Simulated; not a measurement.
# WGe, a composed functional: a self-consistent calculation at fixed positions

Program: an electronic-structure code (development build), plane waves with its own PAW datasets. The cell is a known structure type with other elements put in, at an estimated volume. It was generated, and needn't be a real material.

## Input

Lengths are in Å, energies in eV and positions fractional. Keys for the starting density, mixing and convergence are left out.

```yaml
crystal:
  lattice:
    - [1.60345411, 2.77726003, 0.0]
    - [-1.60345411, 2.77726003, 0.0]
    - [0.0, 0.0, 3.14032935]
  atoms:
    - { symbol: W, position: [0.0, 0.0, 0.0], spin: 1.0 }
    - { symbol: Ge, position: [0.3333, 0.3334, 0.5] }
kpoints:
  mp_grid: { grid: [4, 4, 4], shift: [0, 0, 0] }
magnetization:
  spin_polarized: true
scf:
  occupations: { method: fermi_dirac }
hamiltonian:
  pseudopotentials: { kind: paw }
  xc:
    exchange: hjs_pbesol
    correlation: pbesol
    exx: { coeff: 0.341, omega: 0.29 }
basis:
  ecutwfc: 420
```

## Result

The hybrid ran on the mesh above. Its free energy and density were then corrected to a 6×6×6 mesh, by adding the change that a PBEsol run showed between the two meshes.

- Free energy: -14572.7765 eV per cell, -7286.3883 eV per atom (its zero depends on the PAW datasets)
- Valence electrons: 28
- k-points at the start of the run: 21
- Spin: collinear, with every site's spin moment under 0.01 μB

Electrons near each atom are the smooth valence density's integral over a sphere (radii in Å: W 1.40, Ge 1.40). The spheres may overlap, only waves up to 11 Å⁻¹ are summed, and the values aren't ionic charges.

| Atom | Electrons |
|---|---|
| W 1 | 12.86 |
| Ge 2 | 14.14 |

Long-wave Fourier components of the smooth valence density, as its integral over the cell times exp(-iG·r), in electrons:

| h k l | d, Å | Re | Im |
|---|---|---|---|
| 0 0 1 | 3.140 | -2.26 | 0.00 |
| 0 1 0 | 2.777 | 2.04 | -8.00 |
| 1 0 0 | 2.777 | 2.05 | -8.00 |
| 1 1 0 | 2.777 | 2.05 | 8.00 |
| 0 1 1 | 2.080 | 7.91 | 6.53 |
| 0 1 -1 | 2.080 | 7.91 | 6.53 |
| 1 0 1 | 2.080 | 7.90 | 6.54 |
| 1 0 -1 | 2.080 | 7.90 | 6.54 |
| 1 1 1 | 2.080 | 7.90 | -6.54 |
| 1 1 -1 | 2.080 | 7.90 | -6.54 |
| 1 -1 0 | 1.603 | 8.29 | 0.00 |
| 1 2 0 | 1.603 | 8.29 | 0.00 |
| 2 1 0 | 1.603 | 8.29 | 0.00 |
| 0 0 2 | 1.570 | 7.85 | 0.00 |

This state isn't known to be the ground state.
